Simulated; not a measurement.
# Mo2O8Ag4, r2SCAN: a self-consistent calculation at fixed positions

Program: an electronic-structure code (development build), plane waves with its own PAW datasets. The cell is a slab in vacuum. It was generated, and needn't be a real material.

## Input

Lengths are in Å, energies in eV and positions fractional. Keys for the starting density, mixing and convergence are left out.

```yaml
crystal:
  lattice:
    - [6.483312, 0.0, 0.0]
    - [3.209734, 5.526852, 0.0]
    - [0.0, 0.0, 14.025841]
  atoms:
    - { symbol: Mo, position: [0.168514, 0.164288, 0.190927] }
    - { symbol: Mo, position: [0.499209, 0.495974, 0.276796] }
    - { symbol: O, position: [0.679778, 0.665806, 0.330048] }
    - { symbol: O, position: [0.151704, 0.182218, 0.324344] }
    - { symbol: O, position: [0.678836, 0.161767, 0.331349] }
    - { symbol: O, position: [0.513618, 0.996022, 0.14583] }
    - { symbol: O, position: [0.481604, 0.505919, 0.138197] }
    - { symbol: O, position: [0.997098, 0.9994, 0.138785] }
    - { symbol: O, position: [0.186357, 0.66956, 0.320582] }
    - { symbol: O, position: [0.013634, 0.494835, 0.139412] }
    - { symbol: Ag, position: [0.845495, 0.836688, 0.241121] }
    - { symbol: Ag, position: [0.661587, 0.174525, 0.045852] }
    - { symbol: Ag, position: [0.178355, 0.660213, 0.042639] }
    - { symbol: Ag, position: [0.6698, 0.67105, 0.052153] }
kpoints:
  mp_grid: { grid: [3, 3, 1], shift: [0.5, 0.5, 0.0] }
magnetization:
  spin_polarized: false
scf:
  occupations: { method: cold, width: 0.0153 }
  lower_state_search: "off"
hamiltonian:
  pseudopotentials: { kind: paw }
  xc: r2scan
basis:
  ecutwfc: 500
```

## Result

- Free energy: -44887.4209 eV per cell, -3206.2444 eV per atom (its zero depends on the PAW datasets)
- Energy extrapolated to zero smearing: -44887.4205 eV per cell
- Valence electrons: 152
- k-points at the start of the run: 5
- Spin: not polarised

Electrons near each atom are the smooth valence density's integral over a sphere (radii in Å: Mo 1.40, O 0.95, Ag 1.40). The spheres may overlap, only waves up to 11 Å⁻¹ are summed, and the values aren't ionic charges.

| Atom | Electrons |
|---|---|
| Mo 1 | 12.76 |
| Mo 2 | 12.79 |
| O 3 | 5.44 |
| O 4 | 5.46 |
| O 5 | 5.50 |
| O 6 | 5.60 |
| O 7 | 5.69 |
| O 8 | 5.61 |
| O 9 | 5.59 |
| O 10 | 5.62 |
| Ag 11 | 17.98 |
| Ag 12 | 17.92 |
| Ag 13 | 17.95 |
| Ag 14 | 17.93 |

Long-wave Fourier components of the smooth valence density, as the integral over the cell of the density times exp(-iG·r), in electrons:

| h k l | d, Å | Re | Im |
|---|---|---|---|
| 0 0 1 | 14.026 | 60.7 | -100 |
| 0 0 2 | 7.013 | -11.6 | -38.8 |
| 1 0 0 | 5.606 | -5.29 | 17.5 |
| 1 1 0 | 5.578 | 7.54 | 20.9 |
| 0 1 0 | 5.527 | -6.26 | 18.2 |
| 1 0 1 | 5.206 | 4.42 | 8.11 |
| 1 0 -1 | 5.206 | -13.4 | 9.78 |
| 1 1 1 | 5.183 | 14.2 | 11.0 |
| 1 1 -1 | 5.183 | -6.22 | 13.1 |
| 0 1 1 | 5.142 | 4.69 | 10.6 |
| 0 1 -1 | 5.142 | -13.7 | 10.8 |
| 0 0 3 | 4.675 | 25.4 | -15.1 |
| 1 0 2 | 4.379 | -7.65 | 2.30 |
| 1 0 -2 | 4.379 | -12.5 | 6.12 |

This state isn't known to be the ground state.
